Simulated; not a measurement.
# Hf2Ni4, PBE: a self-consistent calculation at fixed positions

Program: an electronic-structure code (development build), plane waves with its own PAW datasets. The cell is a known structure type with other elements put in, then strained and with its atoms displaced. It was generated, and needn't be a real material.

## Input

Lengths are in Å, energies in eV and positions fractional. Keys for the starting density, mixing and convergence are left out.

```yaml
crystal:
  lattice:
    - [-0.000601, 3.348473, 3.607301]
    - [3.563836, -0.031833, 3.638532]
    - [3.487138, 3.303007, 0.044865]
  atoms:
    - { symbol: Hf, position: [0.999259, 0.011896, 0.952627] }
    - { symbol: Hf, position: [0.244583, 0.238415, 0.257233] }
    - { symbol: Ni, position: [0.62078, 0.636079, 0.624562] }
    - { symbol: Ni, position: [0.148428, 0.623428, 0.600216] }
    - { symbol: Ni, position: [0.632278, 0.620069, 0.132643] }
    - { symbol: Ni, position: [0.622191, 0.148176, 0.606663] }
kpoints:
  mp_grid: { grid: [5, 5, 5], shift: [0.5, 0.0, 0.5] }
magnetization:
  spin_polarized: false
scf:
  occupations: { method: fermi_dirac }
  lower_state_search: "off"
hamiltonian:
  pseudopotentials: { kind: paw }
  xc: pbe
basis:
  ecutwfc: 420
```

## Result

- Free energy: -54804.0096 eV per cell, -9134.0016 eV per atom (its zero depends on the PAW datasets)
- Energy extrapolated to zero smearing: -54803.9346 eV per cell
- Valence electrons: 124
- k-points at the start of the run: 63
- Spin: not polarised

Electrons near each atom are the smooth valence density's integral over a sphere (radii in Å: Hf 1.40, Ni 1.38). The spheres may overlap, only waves up to 11 Å⁻¹ are summed, and the values aren't ionic charges.

| Atom | Electrons |
|---|---|
| Hf 1 | 24.02 |
| Hf 2 | 23.99 |
| Ni 3 | 17.99 |
| Ni 4 | 17.96 |
| Ni 5 | 17.98 |
| Ni 6 | 18.01 |

Long-wave Fourier components of the smooth valence density, as its integral over the cell times exp(-iG·r), in electrons:

| h k l | d, Å | Re | Im |
|---|---|---|---|
| 0 1 0 | 4.076 | -1.13 | -1.43 |
| 1 0 0 | 4.032 | -2.22 | -0.11 |
| 1 1 1 | 4.024 | -3.20 | 3.52 |
| 0 0 1 | 3.959 | -6.38 | 3.63 |
| 1 1 0 | 3.600 | 3.10 | -3.68 |
| 0 1 1 | 3.525 | 1.65 | 3.95 |
| 1 0 1 | 3.341 | 2.69 | 5.84 |
| 1 2 1 | 2.546 | 30.6 | 7.69 |
| 1 0 -1 | 2.492 | 29.9 | -0.41 |
| 2 1 1 | 2.454 | 29.3 | 5.30 |
| 1 -1 0 | 2.453 | 29.9 | 0.77 |
| 0 1 -1 | 2.444 | 28.8 | -4.12 |
| 1 1 2 | 2.398 | 27.0 | 12.6 |
| 1 2 0 | 2.166 | 28.1 | 24.7 |

This state isn't known to be the ground state.
